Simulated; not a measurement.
# Ru2K2O8, LDA: a self-consistent calculation at fixed positions

Program: an electronic-structure code (development build), plane waves with its own PAW datasets. The cell matches entry 1008130 of the Crystallography Open Database, at 1.011 times its volume per atom.

## Input

Lengths are in Å, energies in eV and positions fractional. Keys for the starting density, mixing and convergence are left out.

```yaml
crystal:
  lattice:
    - [-2.81459276, 2.81459276, 6.51887584]
    - [2.81459276, -2.81459276, 6.51887584]
    - [2.81459276, 2.81459276, -6.51887584]
  atoms:
    - { symbol: Ru, position: [0.0, 0.0, 0.0] }
    - { symbol: Ru, position: [0.75, 0.25, 0.5] }
    - { symbol: K, position: [0.5, 0.5, 0.0] }
    - { symbol: K, position: [0.25, 0.75, 0.5] }
    - { symbol: O, position: [0.19, 0.317, 0.361] }
    - { symbol: O, position: [0.067, 0.206, 0.627] }
    - { symbol: O, position: [0.956, 0.829, 0.639] }
    - { symbol: O, position: [0.579, 0.44, 0.373] }
    - { symbol: O, position: [0.56, 0.933, 0.139] }
    - { symbol: O, position: [0.683, 0.044, 0.873] }
    - { symbol: O, position: [0.794, 0.421, 0.861] }
    - { symbol: O, position: [0.171, 0.81, 0.127] }
kpoints:
  mp_grid: { grid: [4, 4, 5], shift: [0.0, 0.0, 0.5] }
magnetization:
  spin_polarized: false
scf:
  occupations: { method: fermi_dirac, width: 0.0513 }
  lower_state_search: "off"
hamiltonian:
  pseudopotentials: { kind: paw }
  xc: lda
basis:
  ecutwfc: 420
```

## Result

- Free energy: -18942.5409 eV per cell, -1578.5451 eV per atom (its zero depends on the PAW datasets)
- Energy extrapolated to zero smearing: -18942.4820 eV per cell
- Valence electrons: 98
- k-points at the start of the run: 42
- Spin: not polarised

Electrons near each atom are the smooth valence density's integral over a sphere (radii in Å: Ru 1.40, K 1.40, O 0.95). The spheres may overlap, only waves up to 11 Å⁻¹ are summed, and the values aren't ionic charges.

| Atom | Electrons |
|---|---|
| Ru 1 | 16.35 |
| Ru 2 | 16.35 |
| K 3 | 7.84 |
| K 4 | 7.84 |
| O 5 | 5.54 |
| O 6 | 5.54 |
| O 7 | 5.54 |
| O 8 | 5.54 |
| O 9 | 5.54 |
| O 10 | 5.54 |
| O 11 | 5.54 |
| O 12 | 5.54 |

Long-wave Fourier components of the smooth valence density, as its integral over the cell times exp(-iG·r), in electrons:

| h k l | d, Å | Re | Im |
|---|---|---|---|
| 1 0 -1 | 5.168 | 10.0 | -10.0 |
| 0 1 0 | 5.168 | 10.0 | -10.0 |
| 0 1 -1 | 5.168 | 10.0 | 10.0 |
| 1 0 0 | 5.168 | 10.0 | 10.0 |
| 2 1 -2 | 3.440 | 12.7 | 12.7 |
| 1 2 -2 | 3.440 | 12.7 | -12.7 |
| 1 2 -1 | 3.440 | 12.7 | 12.7 |
| 2 1 -1 | 3.440 | 12.7 | -12.7 |
| 2 0 -1 | 3.397 | 32.3 | 0.00 |
| 0 2 -1 | 3.397 | 32.3 | 0.00 |
| 1 1 -2 | 3.397 | 32.3 | 0.00 |
| 1 1 0 | 3.397 | 32.3 | 0.00 |
| 2 2 -2 | 3.259 | 21.2 | 0.00 |
| 1 -1 -1 | 2.815 | 12.1 | 0.00 |

This state isn't known to be the ground state.
